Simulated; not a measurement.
# Fe2Mn4O8, PBE +U: a self-consistent calculation at fixed positions

Program: an electronic-structure code (development build), plane waves with its own PAW datasets. The cell is a known structure type with other elements put in, at an estimated volume. It was generated, and needn't be a real material.

## Input

Lengths are in Å, energies in eV and positions fractional. Keys for the starting density, mixing and convergence are left out.

```yaml
crystal:
  lattice:
    - [0.0, 3.96398884, 3.96398884]
    - [3.96398884, 0.0, 3.96398884]
    - [3.96398884, 3.96398884, 0.0]
  atoms:
    - { symbol: Fe, position: [0.125, 0.125, 0.125], spin: 4.0 }
    - { symbol: Fe, position: [0.875, 0.875, 0.875], spin: 4.0 }
    - { symbol: Mn, position: [0.5, 0.5, 0.5], spin: -4.5 }
    - { symbol: Mn, position: [0.0, 0.5, 0.5], spin: -4.5 }
    - { symbol: Mn, position: [0.5, 0.5, 0.0], spin: -4.5 }
    - { symbol: Mn, position: [0.5, 0.0, 0.5], spin: -4.5 }
    - { symbol: O, position: [0.2643, 0.2643, 0.2643] }
    - { symbol: O, position: [0.2929, 0.7357, 0.7357] }
    - { symbol: O, position: [0.2643, 0.2643, 0.7071] }
    - { symbol: O, position: [0.7357, 0.2929, 0.7357] }
    - { symbol: O, position: [0.7071, 0.2643, 0.2643] }
    - { symbol: O, position: [0.7357, 0.7357, 0.7357] }
    - { symbol: O, position: [0.2643, 0.7071, 0.2643] }
    - { symbol: O, position: [0.7357, 0.7357, 0.2929] }
kpoints:
  mp_grid: { grid: [4, 4, 4], shift: [0.0, 0.0, 0.0] }
magnetization:
  spin_polarized: true
scf:
  occupations: { method: fermi_dirac }
hamiltonian:
  pseudopotentials: { kind: paw }
  xc: pbe
  hubbard:
    projectors: all-electron-ortho-atomic
    sites:
      - { species: Fe, l: d, u: 7.0, j: 0.45 }
      - { species: Mn, l: d, u: 2.48, j: 0.89 }
basis:
  ecutwfc: 420
```

## Result

- Free energy: -29086.3816 eV per cell, -2077.5987 eV per atom (its zero depends on the PAW datasets)
- Energy extrapolated to zero smearing: -29086.3747 eV per cell
- Valence electrons: 140
- k-points at the start of the run: 36 (the crystal's symmetry wasn't imposed)
- Spin: collinear
- Total spin moment of the cell: about 0.0 μB

Electrons near each atom are the smooth valence density's integral over a sphere (radii in Å: Fe 1.40, Mn 1.40, O 0.95). The spheres may overlap, only waves up to 11 Å⁻¹ are summed, and the values aren't ionic charges. The spin moments are the program's own, from other spheres that don't overlap.

| Atom | Electrons | Spin moment, μB |
|---|---|---|
| Fe 1 | 16.14 | 3.19 |
| Fe 2 | 16.14 | 3.19 |
| Mn 3 | 16.41 | -1.60 |
| Mn 4 | 16.39 | -1.61 |
| Mn 5 | 16.44 | -1.46 |
| Mn 6 | 16.43 | -1.50 |
| O 7 | 5.91 | -0.02 |
| O 8 | 5.91 | -0.02 |
| O 9 | 5.91 | -0.02 |
| O 10 | 5.91 | -0.03 |
| O 11 | 5.91 | -0.02 |
| O 12 | 5.91 | -0.02 |
| O 13 | 5.91 | -0.03 |
| O 14 | 5.91 | -0.02 |

Long-wave Fourier components of the smooth valence density, as its integral over the cell times exp(-iG·r), in electrons:

| h k l | d, Å | Re | Im |
|---|---|---|---|
| 0 0 1 | 4.577 | -11.6 | 0.00 |
| 0 1 0 | 4.577 | -11.6 | 0.00 |
| 1 0 0 | 4.577 | -11.6 | 0.00 |
| 1 1 1 | 4.577 | 11.7 | 0.00 |
| 0 1 1 | 3.964 | -0.08 | 0.00 |
| 1 1 0 | 3.964 | 0.02 | 0.00 |
| 0 1 -1 | 2.803 | 22.9 | 0.00 |
| 1 0 -1 | 2.803 | 22.7 | 0.00 |
| 1 1 2 | 2.803 | -22.9 | 0.00 |
| 1 2 1 | 2.803 | -22.8 | 0.00 |
| 1 -1 0 | 2.803 | 22.9 | 0.00 |
| 2 1 1 | 2.803 | -22.9 | 0.00 |
| 0 1 2 | 2.390 | -30.1 | 0.00 |
| 0 2 1 | 2.390 | -30.1 | 0.00 |

This state isn't known to be the ground state.
